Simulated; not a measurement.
# Cr4Er2, a composed functional: a self-consistent calculation at fixed positions

Program: an electronic-structure code (development build), plane waves with its own PAW datasets. The cell is a known structure type with other elements put in, at an estimated volume. It was generated, and needn't be a real material.

## Input

Lengths are in Å, energies in eV and positions fractional. Keys for the starting density, mixing and convergence are left out.

```yaml
crystal:
  lattice:
    - [-2.16593138, 3.41509683, 3.68789708]
    - [4.33186276, 0.0, 0.0]
    - [2.16593138, 3.41509683, -3.68789708]
  atoms:
    - { symbol: Cr, position: [0.197, 0.162, 0.873] }
    - { symbol: Cr, position: [0.627, 0.162, 0.303] }
    - { symbol: Cr, position: [0.803, 0.838, 0.127] }
    - { symbol: Cr, position: [0.373, 0.838, 0.697] }
    - { symbol: Er, position: [0.782, 0.532, 0.718] }
    - { symbol: Er, position: [0.218, 0.468, 0.282] }
kpoints:
  mp_grid: { grid: [4, 5, 4], shift: [0.5, 0.0, 0.5] }
magnetization:
  spin_polarized: false
scf:
  occupations: { method: fermi_dirac }
hamiltonian:
  pseudopotentials: { kind: paw }
  xc: { exchange: r2scan, correlation: pbesol }
basis:
  ecutwfc: 500
```

## Result

- Free energy: -37754.9393 eV per cell, -6292.4899 eV per atom (its zero depends on the PAW datasets)
- Energy extrapolated to zero smearing: -37754.4705 eV per cell
- Valence electrons: 100
- k-points at the start of the run: 40 (the crystal's symmetry wasn't imposed)
- Spin: not polarised

Electrons near each atom are the smooth valence density's integral over a sphere (radii in Å: Cr 1.40, Er 1.40). The spheres may overlap, only waves up to 11 Å⁻¹ are summed, and the values aren't ionic charges.

| Atom | Electrons |
|---|---|
| Cr 1 | 13.41 |
| Cr 2 | 13.41 |
| Cr 3 | 13.41 |
| Cr 4 | 13.41 |
| Er 5 | 20.08 |
| Er 6 | 20.08 |

Long-wave Fourier components of the smooth valence density, as its integral over the cell times exp(-iG·r), in electrons:

| h k l | d, Å | Re | Im |
|---|---|---|---|
| 0 0 1 | 5.011 | 1.48 | 0.00 |
| 1 0 0 | 5.011 | -1.48 | 0.00 |
| 0 1 0 | 3.735 | -9.79 | 0.00 |
| 1 -1 -1 | 3.735 | -9.79 | 0.00 |
| 1 0 -1 | 3.688 | 11.1 | 0.00 |
| 1 0 1 | 3.415 | 5.53 | 0.00 |
| 0 1 -1 | 2.597 | 16.8 | 0.00 |
| 1 1 0 | 2.597 | -16.8 | 0.00 |
| 1 -1 -2 | 2.597 | 16.8 | 0.00 |
| 2 -1 -1 | 2.597 | -16.8 | 0.00 |
| 0 1 2 | 2.520 | 40.6 | 0.00 |
| 1 1 1 | 2.520 | 40.6 | 0.00 |
| 1 -1 1 | 2.520 | 40.6 | 0.00 |
| 2 -1 0 | 2.520 | 40.6 | 0.00 |

This state isn't known to be the ground state.
